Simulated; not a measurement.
# SCH4, revPBE: a self-consistent calculation at fixed positions

Program: an electronic-structure code (development build), plane waves with its own PAW datasets. The system is an isolated atom, molecule or cluster in a periodic box.

## Input

Lengths are in Å, energies in eV and positions fractional. Keys for the starting density, mixing and convergence are left out.

```yaml
crystal:
  lattice:
    - [11.676096, 0.0, 0.0]
    - [0.0, 10.857052, 0.0]
    - [0.0, 0.0, 11.637431]
  atoms:
    - { symbol: S, position: [0.575915781, 0.413236494, 0.554112194] }
    - { symbol: C, position: [0.465025569, 0.496039231, 0.473705424] }
    - { symbol: H, position: [0.615750856, 0.511378223, 0.614474186] }
    - { symbol: H, position: [0.48820913, 0.495912093, 0.385525814] }
    - { symbol: H, position: [0.384249144, 0.453219583, 0.485907995] }
    - { symbol: H, position: [0.463087208, 0.586763506, 0.50411958] }
kpoints:
  mp_grid: { grid: [1, 1, 1], shift: [0.0, 0.0, 0.0] }
magnetization:
  spin_polarized: false
scf:
  occupations: { method: fixed }
  lower_state_search: "off"
hamiltonian:
  pseudopotentials: { kind: paw }
  xc: revpbe
basis:
  ecutwfc: 420
```

## Result

- Free energy: -1221.1714 eV per cell, -203.5286 eV per atom (its zero depends on the PAW datasets)
- Valence electrons: 14
- k-points at the start of the run: 1
- Spin: not polarised

Electrons near each atom are the smooth valence density's integral over a sphere (radii in Å: S 1.32, C 1.06, H 0.66). The spheres may overlap, only waves up to 11 Å⁻¹ are summed, and the values aren't ionic charges.

| Atom | Electrons |
|---|---|
| S 1 | 5.62 |
| C 2 | 4.60 |
| H 3 | 0.76 |
| H 4 | 0.92 |
| H 5 | 0.92 |
| H 6 | 0.93 |

Long-wave Fourier components of the smooth valence density, as its integral over the cell times exp(-iG·r), in electrons:

| h k l | d, Å | Re | Im |
|---|---|---|---|
| 1 0 0 | 11.676 | -12.2 | 1.54 |
| 0 0 1 | 11.637 | -12.5 | 1.23 |
| 0 1 0 | 10.857 | -12.3 | -2.87 |
| 1 0 1 | 8.242 | 9.49 | -2.04 |
| 1 0 -1 | 8.242 | 12.3 | -0.33 |
| 1 1 0 | 7.951 | 11.9 | 1.26 |
| 1 -1 0 | 7.951 | 9.51 | -3.43 |
| 0 1 1 | 7.939 | 11.9 | 1.68 |
| 0 1 -1 | 7.939 | 10.1 | 3.38 |
| 1 1 1 | 6.565 | -10.2 | -0.32 |
| 1 1 -1 | 6.565 | -11.2 | -2.19 |
| 1 -1 1 | 6.565 | -6.56 | 2.99 |
| 1 -1 -1 | 6.565 | -10.5 | 2.70 |
| 2 0 0 | 5.838 | 7.78 | -1.94 |

This state isn't known to be the ground state.
